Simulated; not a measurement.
# F6TlCs3P, revPBE: a self-consistent calculation at fixed positions

Program: an electronic-structure code (development build), plane waves with its own PAW datasets. The cell is a crystal's, with a point defect. It was generated, and needn't be a real material.

## Input

Lengths are in Å, energies in eV and positions fractional. Keys for the starting density, mixing and convergence are left out.

```yaml
crystal:
  lattice:
    - [0.109649, 7.097678, 0.062766]
    - [7.007958, 0.109649, 0.162946]
    - [3.443134, 3.559108, -4.816944]
  atoms:
    - { symbol: F, position: [0.977918, 0.301762, 0.017888] }
    - { symbol: F, position: [0.308402, 0.012137, 0.974745] }
    - { symbol: F, position: [0.005755, 0.687162, 0.005329] }
    - { symbol: F, position: [0.707106, 0.993649, 0.01339] }
    - { symbol: Tl, position: [0.002051, 0.01453, 0.004111] }
    - { symbol: F, position: [0.220971, 0.23164, 0.579113] }
    - { symbol: F, position: [0.783519, 0.783789, 0.416639] }
    - { symbol: Cs, position: [0.510363, 0.506188, 0.998811] }
    - { symbol: Cs, position: [0.732676, 0.232523, 0.520733] }
    - { symbol: Cs, position: [0.239506, 0.732179, 0.50248] }
    - { symbol: P, position: [0.890883, 0.881526, 0.814067] }
kpoints:
  mp_grid: { grid: [3, 3, 4], shift: [0.0, 0.0, 0.0] }
magnetization:
  spin_polarized: false
scf:
  occupations: { method: fermi_dirac }
  lower_state_search: "off"
hamiltonian:
  pseudopotentials: { kind: paw }
  xc: revpbe
basis:
  ecutwfc: 420
```

## Result

- Free energy: -34104.1385 eV per cell, -3100.3762 eV per atom (its zero depends on the PAW datasets)
- Energy extrapolated to zero smearing: -34104.0731 eV per cell
- Valence electrons: 87
- k-points at the start of the run: 19
- Spin: not polarised

Electrons near each atom are the smooth valence density's integral over a sphere (radii in Å: F 0.96, Tl 1.40, Cs 1.40, P 1.39). The spheres may overlap, only waves up to 11 Å⁻¹ are summed, and the values aren't ionic charges.

| Atom | Electrons |
|---|---|
| F 1 | 6.73 |
| F 2 | 6.73 |
| F 3 | 6.73 |
| F 4 | 6.79 |
| Tl 5 | 11.82 |
| F 6 | 6.72 |
| F 7 | 6.72 |
| Cs 8 | 6.74 |
| Cs 9 | 6.75 |
| Cs 10 | 6.74 |
| P 11 | 5.12 |

Long-wave Fourier components of the smooth valence density, as its integral over the cell times exp(-iG·r), in electrons:

| h k l | d, Å | Re | Im |
|---|---|---|---|
| 0 1 0 | 5.835 | 17.7 | 1.25 |
| 1 0 0 | 5.803 | 18.5 | 3.40 |
| 1 0 1 | 5.711 | 17.4 | 3.26 |
| 0 1 1 | 5.585 | 16.0 | 2.84 |
| 1 1 1 | 5.060 | 6.70 | -2.39 |
| 0 0 1 | 4.925 | 19.8 | 3.20 |
| 1 -1 0 | 4.909 | 11.8 | 1.09 |
| 1 1 0 | 3.612 | 1.67 | 3.16 |
| 2 0 1 | 3.547 | 31.5 | 2.11 |
| 1 -1 1 | 3.514 | 3.81 | 1.53 |
| 0 2 1 | 3.500 | 32.4 | -0.53 |
| 1 1 2 | 3.452 | 2.54 | -2.13 |
| 1 -1 -1 | 3.441 | -0.08 | -1.68 |
| 2 1 1 | 3.080 | -9.13 | -0.21 |

This state isn't known to be the ground state.
